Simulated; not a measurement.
# Sr2PbN2, PBE0: a self-consistent calculation at fixed positions

Program: an electronic-structure code (development build), plane waves with its own PAW datasets. The cell is a crystal's, with a point defect. It was generated, and needn't be a real material.

## Input

Lengths are in Å, energies in eV and positions fractional. Keys for the starting density, mixing and convergence are left out.

```yaml
crystal:
  lattice:
    - [0.056136, 4.14623, 0.078964]
    - [3.979543, 0.056136, -0.080018]
    - [2.152022, 1.968767, -7.049528]
  atoms:
    - { symbol: Sr, position: [0.338591, 0.326019, 0.310614] }
    - { symbol: Sr, position: [0.664152, 0.656952, 0.684321] }
    - { symbol: Pb, position: [0.000829, 0.985576, 0.998598] }
    - { symbol: "N", position: [0.14678, 0.158944, 0.706859] }
    - { symbol: "N", position: [0.847587, 0.870279, 0.290605] }
kpoints:
  mp_grid: { grid: [3, 3, 2], shift: [0, 0, 0] }
magnetization:
  spin_polarized: false
scf:
  occupations: { method: fermi_dirac }
hamiltonian:
  pseudopotentials: { kind: paw }
  xc: pbe0
basis:
  ecutwfc: 420
```

## Result

The hybrid ran on the mesh above. Its free energy and density were then corrected to a 5×5×3 mesh, by adding the change that a PBE run showed between the two meshes.

- Free energy: -19768.0643 eV per cell, -3953.6129 eV per atom (its zero depends on the PAW datasets)
- Valence electrons: 44
- k-points at the start of the run: 10
- Spin: not polarised

Electrons near each atom are the smooth valence density's integral over a sphere (radii in Å: Sr 1.40, Pb 1.40, N 1.02). The spheres may overlap, only waves up to 11 Å⁻¹ are summed, and the values aren't ionic charges.

| Atom | Electrons |
|---|---|
| Sr 1 | 8.01 |
| Sr 2 | 8.01 |
| Pb 3 | 12.25 |
| N 4 | 4.69 |
| N 5 | 4.69 |

Long-wave Fourier components of the smooth valence density, as its integral over the cell times exp(-iG·r), in electrons:

| h k l | d, Å | Re | Im |
|---|---|---|---|
| 0 0 1 | 7.041 | 3.31 | -0.02 |
| 1 0 0 | 4.017 | 8.06 | 0.08 |
| 1 0 1 | 3.933 | 7.48 | 0.11 |
| 0 1 1 | 3.867 | 6.99 | 0.04 |
| 0 1 0 | 3.787 | 8.12 | 0.09 |
| 0 0 2 | 3.521 | -5.94 | -0.20 |
| 1 0 -1 | 3.167 | 10.6 | -0.42 |
| 0 1 2 | 3.095 | 10.2 | 2.18 |
| 1 0 2 | 3.048 | 10.2 | 0.08 |
| 0 1 -1 | 2.976 | 10.1 | 1.63 |
| 1 1 1 | 2.911 | 22.7 | 0.76 |
| 1 -1 0 | 2.828 | 22.0 | -0.46 |
| 1 1 2 | 2.692 | 2.57 | 0.57 |
| 1 1 0 | 2.688 | 1.02 | 0.51 |

This state isn't known to be the ground state.
